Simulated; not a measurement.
# Ru2Lu2, PBE with spin-orbit coupling: a self-consistent calculation at fixed positions

Program: an electronic-structure code (development build), plane waves with its own PAW datasets. The cell is a known structure type with other elements put in, at an estimated volume. It was generated, and needn't be a real material.

## Input

Lengths are in Å, energies in eV and positions fractional. Keys for the starting density, mixing and convergence are left out.

```yaml
crystal:
  lattice:
    - [3.385139, 3.385139, 0.0]
    - [3.385139, -3.385139, 0.0]
    - [0.0, 0.0, 3.385139]
  atoms:
    - { symbol: Ru, position: [0.0, 0.5, 0.5], spin: 2, spin_axis: [0.0, 0.0, 1.0] }
    - { symbol: Ru, position: [0.5, 0.0, 0.5], spin: 2, spin_axis: [0.0, 0.0, 1.0] }
    - { symbol: Lu, position: [0.0, 0.0, 0.0] }
    - { symbol: Lu, position: [0.5, 0.5, 0.0] }
kpoints:
  mp_grid: { grid: [4, 4, 5], shift: [0.0, 0.0, 0.0] }
magnetization:
  noncollinear: true
  spin_orbit: true
scf:
  occupations: { method: fermi_dirac }
hamiltonian:
  pseudopotentials: { kind: paw_fr }
  xc: pbe
basis:
  ecutwfc: 420
```

## Result

- Free energy: -41261.1282 eV per cell, -10315.2820 eV per atom (its zero depends on the PAW datasets)
- Energy extrapolated to zero smearing: -41261.0486 eV per cell
- Valence electrons: 82
- k-points at the start of the run: 18
- Spin: spinor wavefunctions, with every site's spin moment under 0.01 μB

Electrons near each atom are the smooth valence density's integral over a sphere (radii in Å: Ru 1.40, Lu 1.40). The spheres may overlap, only waves up to 11 Å⁻¹ are summed, and the values aren't ionic charges.

| Atom | Electrons |
|---|---|
| Ru 1 | 15.04 |
| Ru 2 | 15.04 |
| Lu 3 | 23.08 |
| Lu 4 | 23.08 |

Long-wave Fourier components of the smooth valence density, as its integral over the cell times exp(-iG·r), in electrons:

| h k l | d, Å | Re | Im |
|---|---|---|---|
| 0 0 1 | 3.385 | 15.3 | 0.00 |
| 1 1 0 | 3.385 | 15.3 | 0.00 |
| 1 -1 0 | 3.385 | 15.3 | 0.00 |
| 0 2 0 | 2.394 | 44.5 | 0.00 |
| 1 1 1 | 2.394 | 44.5 | 0.00 |
| 1 1 -1 | 2.394 | 44.5 | 0.00 |
| 1 -1 1 | 2.394 | 44.5 | 0.00 |
| 1 -1 -1 | 2.394 | 44.5 | 0.00 |
| 2 0 0 | 2.394 | 44.5 | 0.00 |
| 0 2 1 | 1.954 | 13.5 | 0.00 |
| 0 2 -1 | 1.954 | 13.5 | 0.00 |
| 2 0 1 | 1.954 | 13.5 | 0.00 |
| 2 0 -1 | 1.954 | 13.5 | 0.00 |
| 0 0 2 | 1.693 | 28.8 | 0.00 |

This state isn't known to be the ground state.
